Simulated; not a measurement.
# AgY2Sb3, a composed functional: a self-consistent calculation at fixed positions

Program: an electronic-structure code (development build), plane waves with its own PAW datasets. The cell is a known structure type with other elements put in, at an estimated volume. It was generated, and needn't be a real material.

## Input

Lengths are in Å, energies in eV and positions fractional. Keys for the starting density, mixing and convergence are left out.

```yaml
crystal:
  lattice:
    - [4.184081, 0.0, 0.0]
    - [0.0, 4.184081, 0.0]
    - [0.0, 0.0, 9.234942]
  atoms:
    - { symbol: Ag, position: [0.0, 0.0, 0.0] }
    - { symbol: "Y", position: [0.0, 0.5, 0.7365] }
    - { symbol: "Y", position: [0.5, 0.0, 0.2635] }
    - { symbol: Sb, position: [0.5, 0.5, 0.0] }
    - { symbol: Sb, position: [0.0, 0.5, 0.3835] }
    - { symbol: Sb, position: [0.5, 0.0, 0.6165] }
kpoints:
  mp_grid: { grid: [3, 3, 1], shift: [0, 0, 0] }
magnetization:
  spin_polarized: false
scf:
  occupations: { method: fermi_dirac }
hamiltonian:
  pseudopotentials: { kind: paw }
  xc: { preset: r2scan0, exx: 0.101 }
basis:
  ecutwfc: 500
```

## Result

The hybrid ran on the mesh above. Its free energy and density were then corrected to a 4×4×2 mesh, by adding the change that an r2SCAN run showed between the two meshes.

- Free energy: -34823.9876 eV per cell, -5803.9979 eV per atom (its zero depends on the PAW datasets)
- Valence electrons: 86
- k-points at the start of the run: 3
- Spin: not polarised

Electrons near each atom are the smooth valence density's integral over a sphere (radii in Å: Ag 1.40, Y 1.40, Sb 1.40). The spheres may overlap, only waves up to 11 Å⁻¹ are summed, and the values aren't ionic charges.

| Atom | Electrons |
|---|---|
| Ag 1 | 18.08 |
| Y 2 | 8.79 |
| Y 3 | 8.79 |
| Sb 4 | 13.17 |
| Sb 5 | 13.14 |
| Sb 6 | 13.14 |

Long-wave Fourier components of the smooth valence density, as its integral over the cell times exp(-iG·r), in electrons:

| h k l | d, Å | Re | Im |
|---|---|---|---|
| 0 0 1 | 9.235 | 9.52 | 0.00 |
| 0 0 2 | 4.617 | 15.0 | 0.00 |
| 0 1 0 | 4.184 | 3.98 | 0.00 |
| 1 0 0 | 4.184 | 3.98 | 0.00 |
| 0 1 1 | 3.811 | 3.96 | 1.12 |
| 0 1 -1 | 3.811 | 3.96 | -1.12 |
| 1 0 1 | 3.811 | 3.96 | -1.12 |
| 1 0 -1 | 3.811 | 3.96 | 1.12 |
| 0 1 2 | 3.100 | 3.84 | -16.3 |
| 0 1 -2 | 3.100 | 3.84 | 16.3 |
| 1 0 2 | 3.100 | 3.84 | 16.3 |
| 1 0 -2 | 3.100 | 3.84 | -16.3 |
| 0 0 3 | 3.078 | 35.4 | 0.00 |
| 1 1 0 | 2.959 | -6.38 | 0.00 |

This state isn't known to be the ground state.
